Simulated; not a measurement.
# CoHf, PBE: a self-consistent calculation at fixed positions

Program: an electronic-structure code (development build), plane waves with its own PAW datasets. The cell is a known structure type with other elements put in, then strained and with its atoms displaced. It was generated, and needn't be a real material.

## Input

Lengths are in Å, energies in eV and positions fractional. Keys for the starting density, mixing and convergence are left out.

```yaml
crystal:
  lattice:
    - [3.270542, 0.013055, 0.081336]
    - [0.013055, 3.166595, 0.003677]
    - [0.081336, 0.003677, 3.140808]
  atoms:
    - { symbol: Co, position: [0.508964, 0.549069, 0.501685] }
    - { symbol: Hf, position: [0.972833, 0.999982, 0.030981] }
kpoints:
  mp_grid: { grid: [6, 6, 6], shift: [0.0, 0.0, 0.5] }
magnetization:
  spin_polarized: false
scf:
  occupations: { method: fermi_dirac, width: 0.0536 }
  lower_state_search: "off"
hamiltonian:
  pseudopotentials: { kind: paw }
  xc: pbe
basis:
  ecutwfc: 420
```

## Result

- Free energy: -20848.1280 eV per cell, -10424.0640 eV per atom (its zero depends on the PAW datasets)
- Energy extrapolated to zero smearing: -20848.1169 eV per cell
- Valence electrons: 43
- k-points at the start of the run: 108
- Spin: not polarised

Electrons near each atom are the smooth valence density's integral over a sphere (radii in Å: Co 1.39, Hf 1.40). The spheres may overlap, only waves up to 11 Å⁻¹ are summed, and the values aren't ionic charges.

| Atom | Electrons |
|---|---|
| Co 1 | 16.83 |
| Hf 2 | 24.06 |

Long-wave Fourier components of the smooth valence density, as its integral over the cell times exp(-iG·r), in electrons:

| h k l | d, Å | Re | Im |
|---|---|---|---|
| 1 0 0 | 3.267 | 4.89 | 3.89 |
| 0 1 0 | 3.167 | 5.61 | 3.98 |
| 0 0 1 | 3.138 | 4.60 | -3.35 |
| 1 0 1 | 2.323 | 24.9 | -1.06 |
| 1 1 0 | 2.283 | 23.6 | -1.43 |
| 1 -1 0 | 2.265 | 23.9 | 4.97 |
| 0 1 1 | 2.231 | 23.3 | -5.91 |
| 0 1 -1 | 2.227 | 23.3 | -0.44 |
| 1 0 -1 | 2.208 | 22.9 | 4.33 |
| 1 1 1 | 1.879 | 2.93 | 3.01 |
| 1 -1 1 | 1.867 | 2.52 | -2.40 |
| 1 1 -1 | 1.815 | 1.93 | 6.83 |
| 1 -1 -1 | 1.808 | 1.66 | 1.58 |
| 2 0 0 | 1.634 | 16.4 | 2.17 |

This state isn't known to be the ground state.
